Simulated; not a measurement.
# Pd4Sb4Se4, a composed functional: a self-consistent calculation at fixed positions

Program: an electronic-structure code (development build), plane waves with its own PAW datasets. The cell is disordered. It was generated, and needn't be a real material.

## Input

Lengths are in Å, energies in eV and positions fractional. Keys for the starting density, mixing and convergence are left out.

```yaml
crystal:
  lattice:
    - [6.102508, -0.69704, -0.467859]
    - [0.450444, 6.601588, 0.35303]
    - [0.607367, -0.584943, 6.889413]
  atoms:
    - { symbol: Pd, position: [0.835731, 0.499018, 0.191233] }
    - { symbol: Pd, position: [0.717507, 0.776142, 0.508507] }
    - { symbol: Pd, position: [0.319947, 0.561944, 0.196715] }
    - { symbol: Pd, position: [0.827456, 0.212037, 0.506201] }
    - { symbol: Sb, position: [0.383723, 0.750888, 0.819064] }
    - { symbol: Sb, position: [0.030909, 0.930724, 0.198568] }
    - { symbol: Sb, position: [0.564364, 0.999449, 0.143751] }
    - { symbol: Sb, position: [0.952732, 0.537888, 0.784355] }
    - { symbol: Se, position: [0.54919, 0.338787, 0.899941] }
    - { symbol: Se, position: [0.994196, 0.968933, 0.7942] }
    - { symbol: Se, position: [0.319817, 0.402043, 0.571538] }
    - { symbol: Se, position: [0.329676, 0.996751, 0.499931] }
kpoints:
  mp_grid: { grid: [3, 3, 3], shift: [0.0, 0.0, 0.5] }
magnetization:
  spin_polarized: false
scf:
  occupations: { method: fermi_dirac }
  lower_state_search: "off"
hamiltonian:
  pseudopotentials: { kind: paw }
  xc: { exchange: r2scan, correlation: pbesol }
basis:
  ecutwfc: 500
```

## Result

- Free energy: -75942.0246 eV per cell, -6328.5021 eV per atom (its zero depends on the PAW datasets)
- Energy extrapolated to zero smearing: -75941.9172 eV per cell
- Valence electrons: 196
- k-points at the start of the run: 14
- Spin: not polarised

Electrons near each atom are the smooth valence density's integral over a sphere (radii in Å: Pd 1.40, Sb 1.40, Se 1.40). The spheres may overlap, only waves up to 11 Å⁻¹ are summed, and the values aren't ionic charges.

| Atom | Electrons |
|---|---|
| Pd 1 | 17.05 |
| Pd 2 | 17.10 |
| Pd 3 | 17.02 |
| Pd 4 | 17.06 |
| Sb 5 | 13.00 |
| Sb 6 | 12.94 |
| Sb 7 | 12.95 |
| Sb 8 | 12.93 |
| Se 9 | 14.95 |
| Se 10 | 14.98 |
| Se 11 | 14.90 |
| Se 12 | 14.98 |

Long-wave Fourier components of the smooth valence density, as its integral over the cell times exp(-iG·r), in electrons:

| h k l | d, Å | Re | Im |
|---|---|---|---|
| 0 0 1 | 6.937 | -12.8 | 1.65 |
| 0 1 0 | 6.616 | -3.41 | 10.4 |
| 1 0 0 | 6.151 | -3.09 | 6.30 |
| 0 1 -1 | 4.847 | -17.6 | 6.18 |
| 0 1 1 | 4.731 | -9.30 | 7.75 |
| 1 0 1 | 4.648 | 2.82 | 0.46 |
| 1 -1 0 | 4.619 | -1.74 | -2.24 |
| 1 0 -1 | 4.558 | -7.98 | -4.28 |
| 1 1 0 | 4.399 | 14.1 | 3.94 |
| 1 -1 1 | 3.902 | -7.54 | -7.25 |
| 1 -1 -1 | 3.790 | -13.9 | -24.8 |
| 1 1 -1 | 3.718 | 19.2 | 2.80 |
| 1 1 1 | 3.712 | 15.9 | 16.7 |
| 0 0 2 | 3.469 | -6.52 | -14.8 |

This state isn't known to be the ground state.
